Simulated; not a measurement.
# O7Ba2H3PrTl3Cl3, PBE: a self-consistent calculation at fixed positions

Program: an electronic-structure code (development build), plane waves with its own PAW datasets. The cell is a stack of two films. It was generated, and needn't be a real material.

## Input

Lengths are in Å, energies in eV and positions fractional. Keys for the starting density, mixing and convergence are left out.

```yaml
crystal:
  lattice:
    - [3.730097, 0.006262, 0.016266]
    - [-0.016456, -9.786409, -0.281838]
    - [0.0412, 0.271628, 9.16822]
  atoms:
    - { symbol: O, position: [0.654187, 0.238312, 0.112116] }
    - { symbol: O, position: [0.644141, 0.943287, 0.124257] }
    - { symbol: O, position: [0.210417, 0.454716, 0.110577] }
    - { symbol: O, position: [0.130114, 0.718767, 0.102093] }
    - { symbol: Ba, position: [0.167349, 0.280996, 0.331547] }
    - { symbol: Ba, position: [0.162257, 0.895718, 0.342725] }
    - { symbol: H, position: [0.655036, 0.077002, 0.100437] }
    - { symbol: O, position: [0.657013, 0.066, 0.330774] }
    - { symbol: Pr, position: [0.156243, 0.56797, 0.334092] }
    - { symbol: O, position: [0.685893, 0.443897, 0.335818] }
    - { symbol: O, position: [0.628154, 0.707921, 0.323079] }
    - { symbol: H, position: [0.661237, 0.424424, 0.116993] }
    - { symbol: H, position: [0.675056, 0.720412, 0.090999] }
    - { symbol: Tl, position: [0.998154, 0.903416, 0.613186] }
    - { symbol: Tl, position: [0.08435, 0.509602, 0.776208] }
    - { symbol: Tl, position: [0.042018, 0.122265, 0.942929] }
    - { symbol: Cl, position: [0.540961, 0.603424, 0.545119] }
    - { symbol: Cl, position: [0.522605, 0.21247, 0.684858] }
    - { symbol: Cl, position: [0.556225, 0.813027, 0.857032] }
kpoints:
  mp_grid: { grid: [5, 2, 2], shift: [0.5, 0.5, 0.0] }
magnetization:
  spin_polarized: false
scf:
  occupations: { method: fermi_dirac }
  lower_state_search: "off"
hamiltonian:
  pseudopotentials: { kind: paw }
  xc: pbe
basis:
  ecutwfc: 420
```

## Result

- Free energy: -60418.6926 eV per cell, -3179.9312 eV per atom (its zero depends on the PAW datasets)
- Energy extrapolated to zero smearing: -60418.4986 eV per cell
- Valence electrons: 138
- k-points at the start of the run: 10
- Spin: not polarised

Electrons near each atom are the smooth valence density's integral over a sphere (radii in Å: O 0.95, Ba 1.40, H 0.66, Pr 1.40, Tl 1.40, Cl 1.28). The spheres may overlap, only waves up to 11 Å⁻¹ are summed, and the values aren't ionic charges.

| Atom | Electrons |
|---|---|
| O 1 | 5.48 |
| O 2 | 5.38 |
| O 3 | 5.43 |
| O 4 | 5.33 |
| Ba 5 | 7.52 |
| Ba 6 | 7.63 |
| H 7 | 0.57 |
| O 8 | 5.48 |
| Pr 9 | 10.84 |
| O 10 | 5.72 |
| O 11 | 5.62 |
| H 12 | 0.37 |
| H 13 | 0.36 |
| Tl 14 | 11.30 |
| Tl 15 | 11.12 |
| Tl 16 | 11.19 |
| Cl 17 | 6.37 |
| Cl 18 | 6.14 |
| Cl 19 | 6.09 |

Long-wave Fourier components of the smooth valence density, as its integral over the cell times exp(-iG·r), in electrons:

| h k l | d, Å | Re | Im |
|---|---|---|---|
| 0 1 0 | 9.774 | -2.67 | 6.05 |
| 0 0 1 | 9.156 | -3.83 | -20.5 |
| 0 1 -1 | 6.886 | 6.06 | -16.5 |
| 0 1 1 | 6.496 | 6.58 | -4.62 |
| 0 2 0 | 4.887 | 9.46 | -3.81 |
| 0 0 2 | 4.578 | -15.3 | 7.19 |
| 0 2 -1 | 4.420 | -6.94 | -6.49 |
| 0 1 -2 | 4.242 | 11.5 | 6.19 |
| 0 2 1 | 4.210 | -6.56 | -3.60 |
| 0 1 2 | 4.056 | 12.6 | -6.90 |
| 1 0 0 | 3.730 | 9.08 | -3.77 |
| 1 -1 0 | 3.488 | -3.39 | 11.2 |
| 1 1 0 | 3.481 | 2.31 | 14.4 |
| 1 0 1 | 3.465 | 6.75 | 6.39 |

This state isn't known to be the ground state.
